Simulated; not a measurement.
# RbDyCs2F6, r2SCAN: a self-consistent calculation at fixed positions

Program: an electronic-structure code (development build), plane waves with its own PAW datasets. The cell is disordered. It was generated, and needn't be a real material.

## Input

Lengths are in Å, energies in eV and positions fractional. Keys for the starting density, mixing and convergence are left out.

```yaml
crystal:
  lattice:
    - [6.94223, 0.169368, 0.566391]
    - [-0.633939, 6.385192, -0.619322]
    - [0.446223, 1.058324, 5.333506]
  atoms:
    - { symbol: Rb, position: [0.599445, 0.073823, 0.484844] }
    - { symbol: Dy, position: [0.011578, 0.046943, 0.798752] }
    - { symbol: Cs, position: [0.67507, 0.592327, 0.065652] }
    - { symbol: Cs, position: [0.248605, 0.57433, 0.657674] }
    - { symbol: F, position: [0.342717, 0.929113, 0.914406] }
    - { symbol: F, position: [0.84381, 0.777057, 0.56724] }
    - { symbol: F, position: [0.668821, 0.170417, 0.938546] }
    - { symbol: F, position: [0.020657, 0.376907, 0.334756] }
    - { symbol: F, position: [0.20761, 0.203051, 0.374384] }
    - { symbol: F, position: [0.090303, 0.624236, 0.172803] }
kpoints:
  mp_grid: { grid: [3, 3, 4], shift: [0.5, 0.0, 0.0] }
magnetization:
  spin_polarized: false
scf:
  occupations: { method: gaussian, width: 0.0411 }
  lower_state_search: standard
hamiltonian:
  pseudopotentials: { kind: paw }
  xc: r2scan
basis:
  ecutwfc: 500
```

## Result

- Free energy: -30126.8397 eV per cell, -3012.6840 eV per atom (its zero depends on the PAW datasets)
- Energy extrapolated to zero smearing: -30126.8192 eV per cell
- Valence electrons: 89
- k-points at the start of the run: 19
- Spin: not polarised

Electrons near each atom are the smooth valence density's integral over a sphere (radii in Å: Rb 1.40, Dy 1.40, Cs 1.40, F 0.96). The spheres may overlap, only waves up to 11 Å⁻¹ are summed, and the values aren't ionic charges.

| Atom | Electrons |
|---|---|
| Rb 1 | 7.48 |
| Dy 2 | 17.63 |
| Cs 3 | 6.68 |
| Cs 4 | 6.69 |
| F 5 | 6.67 |
| F 6 | 6.68 |
| F 7 | 6.68 |
| F 8 | 6.64 |
| F 9 | 6.67 |
| F 10 | 6.64 |

Long-wave Fourier components of the smooth valence density, as its integral over the cell times exp(-iG·r), in electrons:

| h k l | d, Å | Re | Im |
|---|---|---|---|
| 1 0 0 | 6.838 | 19.4 | -2.99 |
| 0 1 0 | 6.389 | 14.4 | -4.30 |
| 0 0 1 | 5.350 | 1.44 | 10.1 |
| 1 -1 0 | 4.916 | 1.40 | 4.01 |
| 1 0 1 | 4.623 | -5.91 | 5.54 |
| 1 1 0 | 4.455 | -0.70 | 1.78 |
| 0 1 1 | 4.333 | 0.56 | 25.4 |
| 0 1 -1 | 3.904 | 6.47 | -19.5 |
| 1 0 -1 | 3.897 | -1.24 | -1.18 |
| 1 1 1 | 3.790 | 16.7 | 13.2 |
| 1 -1 1 | 3.702 | -8.34 | 4.89 |
| 1 -1 -1 | 3.543 | -5.63 | -19.0 |
| 2 0 0 | 3.419 | 4.25 | -13.5 |
| 0 2 0 | 3.195 | 7.53 | -18.6 |

This state isn't known to be the ground state.
